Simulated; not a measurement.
# Cl6B2, PBE: a self-consistent calculation at fixed positions

Program: an electronic-structure code (development build), plane waves with its own PAW datasets. The cell is a known structure type with other elements put in, then strained and with its atoms displaced. It was generated, and needn't be a real material.

## Input

Lengths are in Å, energies in eV and positions fractional. Keys for the starting density, mixing and convergence are left out.

```yaml
crystal:
  lattice:
    - [6.029506, -0.005547, 0.064126]
    - [-3.019557, 5.367336, -0.005349]
    - [0.068711, 0.033053, 6.548019]
  atoms:
    - { symbol: Cl, position: [0.368948, 0.028807, 0.256738] }
    - { symbol: Cl, position: [0.319051, 0.322217, 0.729022] }
    - { symbol: Cl, position: [0.960427, 0.315127, 0.29577] }
    - { symbol: Cl, position: [0.637858, 0.995476, 0.778543] }
    - { symbol: Cl, position: [0.645288, 0.656795, 0.293345] }
    - { symbol: Cl, position: [0.028404, 0.649202, 0.709939] }
    - { symbol: B, position: [0.295505, 0.638599, 0.244834] }
    - { symbol: B, position: [0.669268, 0.339116, 0.77214] }
kpoints:
  mp_grid: { grid: [4, 4, 3], shift: [0.0, 0.0, 0.5] }
magnetization:
  spin_polarized: false
scf:
  occupations: { method: fermi_dirac }
  lower_state_search: "off"
hamiltonian:
  pseudopotentials: { kind: paw }
  xc: pbe
basis:
  ecutwfc: 420
```

## Result

- Free energy: -6790.0215 eV per cell, -848.7527 eV per atom (its zero depends on the PAW datasets)
- Energy extrapolated to zero smearing: -6790.0215 eV per cell
- Valence electrons: 48
- k-points at the start of the run: 26
- Spin: not polarised

Electrons near each atom are the smooth valence density's integral over a sphere (radii in Å: Cl 1.28, B 1.15). The spheres may overlap, only waves up to 11 Å⁻¹ are summed, and the values aren't ionic charges.

| Atom | Electrons |
|---|---|
| Cl 1 | 6.05 |
| Cl 2 | 6.08 |
| Cl 3 | 6.09 |
| Cl 4 | 6.11 |
| Cl 5 | 6.09 |
| Cl 6 | 6.08 |
| B 7 | 2.15 |
| B 8 | 2.23 |

Long-wave Fourier components of the smooth valence density, as its integral over the cell times exp(-iG·r), in electrons:

| h k l | d, Å | Re | Im |
|---|---|---|---|
| 0 0 1 | 6.547 | -4.41 | 0.12 |
| 0 1 0 | 5.364 | -2.28 | -2.03 |
| 1 -1 0 | 5.260 | -4.81 | 0.60 |
| 1 0 0 | 5.251 | -3.80 | -0.32 |
| 0 1 1 | 4.170 | 4.76 | -0.62 |
| 1 0 1 | 4.144 | -2.16 | 1.22 |
| 0 1 -1 | 4.129 | 0.97 | -0.05 |
| 1 -1 1 | 4.128 | 1.42 | -0.37 |
| 1 -1 -1 | 4.074 | -2.97 | 1.00 |
| 1 0 -1 | 4.050 | -1.68 | -0.45 |
| 0 0 2 | 3.273 | -23.6 | 3.16 |
| 1 -2 0 | 3.078 | -6.92 | -0.15 |
| 1 1 0 | 3.073 | -8.78 | -0.06 |
| 2 -1 0 | 3.014 | -8.91 | -0.20 |

This state isn't known to be the ground state.
